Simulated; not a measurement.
# SrGa4, PBE: a self-consistent calculation at fixed positions

Program: an electronic-structure code (development build), plane waves with its own PAW datasets. The cell is strained, with displaced atoms. It was generated, and needn't be a real material.

## Input

Lengths are in Å, energies in eV and positions fractional. Keys for the starting density, mixing and convergence are left out.

```yaml
crystal:
  lattice:
    - [-0.012607, 4.492354, 0.014763]
    - [4.531548, -0.012607, -0.014177]
    - [2.276633, 2.222001, -5.360192]
  atoms:
    - { symbol: Sr, position: [0.02591, 0.046732, 0.999748] }
    - { symbol: Ga, position: [0.452064, 0.410801, 0.240179] }
    - { symbol: Ga, position: [0.55323, 0.626371, 0.783548] }
    - { symbol: Ga, position: [0.729704, 0.22504, 0.471764] }
    - { symbol: Ga, position: [0.280458, 0.752591, 0.474284] }
kpoints:
  mp_grid: { grid: [4, 4, 4], shift: [0.5, 0.5, 0.5] }
magnetization:
  spin_polarized: false
scf:
  occupations: { method: methfessel_paxton, width: 0.1607 }
  lower_state_search: "off"
hamiltonian:
  pseudopotentials: { kind: paw }
  xc: pbe
basis:
  ecutwfc: 420
```

## Result

- Free energy: -18677.2034 eV per cell, -3735.4407 eV per atom (its zero depends on the PAW datasets)
- Energy extrapolated to zero smearing: -18677.2038 eV per cell
- Valence electrons: 62
- k-points at the start of the run: 32
- Spin: not polarised

Electrons near each atom are the smooth valence density's integral over a sphere (radii in Å: Sr 1.40, Ga 1.40). The spheres may overlap, only waves up to 11 Å⁻¹ are summed, and the values aren't ionic charges.

| Atom | Electrons |
|---|---|
| Sr 1 | 8.06 |
| Ga 2 | 12.32 |
| Ga 3 | 12.08 |
| Ga 4 | 12.15 |
| Ga 5 | 12.03 |

Long-wave Fourier components of the smooth valence density, as its integral over the cell times exp(-iG·r), in electrons:

| h k l | d, Å | Re | Im |
|---|---|---|---|
| 0 0 1 | 5.360 | -11.9 | -4.04 |
| 0 1 1 | 4.183 | -11.0 | 0.60 |
| 0 1 0 | 4.165 | -8.54 | 0.20 |
| 1 0 0 | 4.153 | -17.2 | -0.57 |
| 1 0 1 | 4.133 | 0.42 | 0.29 |
| 1 -1 0 | 3.199 | 3.68 | 4.32 |
| 1 1 1 | 3.181 | 3.17 | -9.44 |
| 0 1 2 | 2.815 | 15.6 | -3.17 |
| 1 0 -1 | 2.806 | 9.87 | -1.05 |
| 0 1 -1 | 2.797 | 11.7 | -1.49 |
| 1 0 2 | 2.788 | 15.6 | -3.98 |
| 1 -1 -1 | 2.758 | 28.8 | -2.66 |
| 1 1 0 | 2.736 | 29.7 | -2.35 |
| 1 -1 1 | 2.736 | 17.3 | 1.59 |

This state isn't known to be the ground state.
